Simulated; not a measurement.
# Tl3Pt3, a composed functional: a self-consistent calculation at fixed positions

Program: an electronic-structure code (development build), plane waves with its own PAW datasets. The cell is strained, with displaced atoms. It was generated, and needn't be a real material.

## Input

Lengths are in Å, energies in eV and positions fractional. Keys for the starting density, mixing and convergence are left out.

```yaml
crystal:
  lattice:
    - [2.79631, 4.861882, 0.002554]
    - [-2.811919, 4.870894, 0.003296]
    - [-0.000614, 0.002796, 4.646626]
  atoms:
    - { symbol: Tl, position: [0.465462, 0.51842, 0.949854] }
    - { symbol: Tl, position: [0.544648, 0.957193, 0.014742] }
    - { symbol: Tl, position: [0.003872, 0.515435, 0.991926] }
    - { symbol: Pt, position: [0.028823, 0.003776, 0.027745] }
    - { symbol: Pt, position: [0.315419, 0.346498, 0.48965] }
    - { symbol: Pt, position: [0.649848, 0.649978, 0.487137] }
kpoints:
  mp_grid: { grid: [4, 4, 4], shift: [0.0, 0.0, 0.5] }
magnetization:
  spin_polarized: false
scf:
  occupations: { method: fermi_dirac, width: 0.013 }
  lower_state_search: "off"
hamiltonian:
  pseudopotentials: { kind: paw }
  xc: { exchange: { rpw86: 0.8, b88: 0.2 }, correlation: lda }
basis:
  ecutwfc: 420
```

## Result

- Free energy: -72892.5081 eV per cell, -12148.7514 eV per atom (its zero depends on the PAW datasets)
- Energy extrapolated to zero smearing: -72892.5073 eV per cell
- Valence electrons: 93
- k-points at the start of the run: 32
- Spin: not polarised

Electrons near each atom are the smooth valence density's integral over a sphere (radii in Å: Tl 1.40, Pt 1.40). The spheres may overlap, only waves up to 11 Å⁻¹ are summed, and the values aren't ionic charges.

| Atom | Electrons |
|---|---|
| Tl 1 | 11.70 |
| Tl 2 | 11.64 |
| Tl 3 | 11.69 |
| Pt 4 | 17.00 |
| Pt 5 | 16.96 |
| Pt 6 | 16.99 |

Long-wave Fourier components of the smooth valence density, as its integral over the cell times exp(-iG·r), in electrons:

| h k l | d, Å | Re | Im |
|---|---|---|---|
| 1 1 0 | 4.866 | -7.66 | -2.17 |
| 0 1 0 | 4.866 | -12.4 | 4.20 |
| 1 0 0 | 4.853 | -9.26 | -3.89 |
| 0 0 1 | 4.647 | 13.7 | -2.00 |
| 1 1 1 | 3.363 | 12.6 | 1.92 |
| 0 1 1 | 3.362 | 18.1 | -0.96 |
| 0 1 -1 | 3.359 | 18.1 | 8.02 |
| 1 1 -1 | 3.359 | 14.5 | -0.82 |
| 1 0 1 | 3.357 | 17.0 | -2.88 |
| 1 0 -1 | 3.356 | 16.2 | 1.93 |
| 1 2 0 | 2.812 | 23.6 | -2.67 |
| 2 1 0 | 2.804 | 23.0 | -2.20 |
| 1 -1 0 | 2.804 | 24.6 | 5.35 |
| 2 2 0 | 2.433 | 12.7 | -6.44 |

This state isn't known to be the ground state.
